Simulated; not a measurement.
# Pr2In2S4O, a composed functional: a self-consistent calculation at fixed positions

Program: an electronic-structure code (development build), plane waves with its own PAW datasets. The cell is a crystal's, with a point defect. It was generated, and needn't be a real material.

## Input

Lengths are in Å, energies in eV and positions fractional. Keys for the starting density, mixing and convergence are left out.

```yaml
crystal:
  lattice:
    - [4.165643, 0.002638, -0.009454]
    - [0.002639, 3.962423, -0.062192]
    - [-0.030148, -0.198255, 13.213395]
  atoms:
    - { symbol: Pr, position: [0.369124, 0.215447, 0.121086] }
    - { symbol: Pr, position: [0.674383, 0.72201, 0.882491] }
    - { symbol: In, position: [0.271002, 0.24201, 0.60601] }
    - { symbol: In, position: [0.732165, 0.73032, 0.405286] }
    - { symbol: S, position: [0.182407, 0.241754, 0.422701] }
    - { symbol: S, position: [0.755526, 0.76281, 0.57016] }
    - { symbol: S, position: [0.340523, 0.261892, 0.788146] }
    - { symbol: S, position: [0.728131, 0.660699, 0.212616] }
    - { symbol: O, position: [0.176471, 0.802777, 0.981207] }
kpoints:
  mp_grid: { grid: [4, 5, 2], shift: [0.0, 0.0, 0.0] }
magnetization:
  spin_polarized: false
scf:
  occupations: { method: fermi_dirac }
  lower_state_search: "off"
hamiltonian:
  pseudopotentials: { kind: paw }
  xc: { exchange: rpbe, correlation: lyp }
total_charge: 2
basis:
  ecutwfc: 420
```

## Result

- Free energy: -29303.8649 eV per cell, -3255.9850 eV per atom (its zero depends on the PAW datasets)
- Energy extrapolated to zero smearing: -29303.3915 eV per cell
- Valence electrons: 80
- k-points at the start of the run: 22
- Spin: not polarised

Electrons near each atom are the smooth valence density's integral over a sphere (radii in Å: Pr 1.40, In 1.40, S 1.32, O 0.95). The spheres may overlap, only waves up to 11 Å⁻¹ are summed, and the values aren't ionic charges.

| Atom | Electrons |
|---|---|
| Pr 1 | 10.24 |
| Pr 2 | 10.27 |
| In 3 | 11.28 |
| In 4 | 11.45 |
| S 5 | 5.27 |
| S 6 | 5.42 |
| S 7 | 5.37 |
| S 8 | 5.33 |
| O 9 | 5.52 |

Long-wave Fourier components of the smooth valence density, as its integral over the cell times exp(-iG·r), in electrons:

| h k l | d, Å | Re | Im |
|---|---|---|---|
| 0 0 1 | 13.209 | -3.99 | 0.98 |
| 0 0 2 | 6.604 | 10.9 | 1.20 |
| 0 0 3 | 4.403 | -6.44 | 1.55 |
| 1 0 0 | 4.166 | -9.98 | -2.67 |
| 1 0 -1 | 3.978 | -10.8 | -3.60 |
| 1 0 1 | 3.968 | 2.10 | -5.34 |
| 0 1 0 | 3.961 | -0.52 | 4.47 |
| 0 1 -1 | 3.827 | -2.02 | 3.73 |
| 0 1 1 | 3.763 | 4.92 | 5.38 |
| 1 0 -2 | 3.530 | 21.9 | -5.77 |
| 1 0 2 | 3.516 | -13.7 | -0.33 |
| 0 1 -2 | 3.444 | 25.2 | 9.64 |
| 0 1 2 | 3.352 | -18.1 | 3.73 |
| 0 0 4 | 3.302 | -19.5 | 4.45 |

This state isn't known to be the ground state.
